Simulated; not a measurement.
# Y2VK, HSE06: a self-consistent calculation at fixed positions

Program: an electronic-structure code (development build), plane waves with its own PAW datasets. The cell is a known structure type with other elements put in, at an estimated volume. It was generated, and needn't be a real material.

## Input

Lengths are in Å, energies in eV and positions fractional. Keys for the starting density, mixing and convergence are left out.

```yaml
crystal:
  lattice:
    - [0.0, 3.920279, 0.0]
    - [3.395385, -1.960139, 0.0]
    - [-1.130169, 1.960139, -7.623773]
  atoms:
    - { symbol: "Y", position: [0.77273, 0.72715, 0.18169] }
    - { symbol: "Y", position: [0.22727, 0.27285, 0.81831] }
    - { symbol: V, position: [0.5, 0.0, 0.0] }
    - { symbol: K, position: [0.0, 0.5, 0.5] }
kpoints:
  mp_grid: { grid: [3, 3, 1], shift: [0, 0, 0] }
magnetization:
  spin_polarized: false
scf:
  occupations: { method: fermi_dirac }
hamiltonian:
  pseudopotentials: { kind: paw }
  xc: hse06
basis:
  ecutwfc: 420
```

## Result

The hybrid ran on the mesh above. Its free energy and density were then corrected to a 5×5×3 mesh, by adding the change that a PBE run showed between the two meshes.

- Free energy: -12146.5513 eV per cell, -3036.6378 eV per atom (its zero depends on the PAW datasets)
- Valence electrons: 44
- k-points at the start of the run: 5
- Spin: not polarised

Electrons near each atom are the smooth valence density's integral over a sphere (radii in Å: Y 1.40, V 1.40, K 1.40). The spheres may overlap, only waves up to 11 Å⁻¹ are summed, and the values aren't ionic charges.

| Atom | Electrons |
|---|---|
| Y 1 | 9.13 |
| Y 2 | 9.13 |
| V 3 | 12.44 |
| K 4 | 7.96 |

Long-wave Fourier components of the smooth valence density, as its integral over the cell times exp(-iG·r), in electrons:

| h k l | d, Å | Re | Im |
|---|---|---|---|
| 0 0 1 | 7.624 | 12.2 | 0.00 |
| 0 0 2 | 3.812 | 7.01 | 0.00 |
| 0 1 0 | 3.359 | 1.90 | 0.00 |
| 1 0 0 | 3.358 | -1.91 | 0.00 |
| 1 -1 1 | 3.358 | -1.82 | 0.00 |
| 1 0 1 | 3.255 | -3.29 | 0.00 |
| 1 -1 0 | 3.255 | -3.22 | 0.00 |
| 0 1 -1 | 3.255 | 3.29 | 0.00 |
| 0 1 1 | 2.920 | 21.4 | 0.00 |
| 1 0 -1 | 2.919 | -21.4 | 0.00 |
| 1 -1 2 | 2.919 | -21.3 | 0.00 |
| 1 0 2 | 2.726 | 3.14 | 0.00 |
| 1 -1 -1 | 2.726 | 3.05 | 0.00 |
| 0 1 -2 | 2.726 | -3.13 | 0.00 |

A later search on this cell and these settings reached a state 47 meV per atom lower, so the state above isn't the ground state.
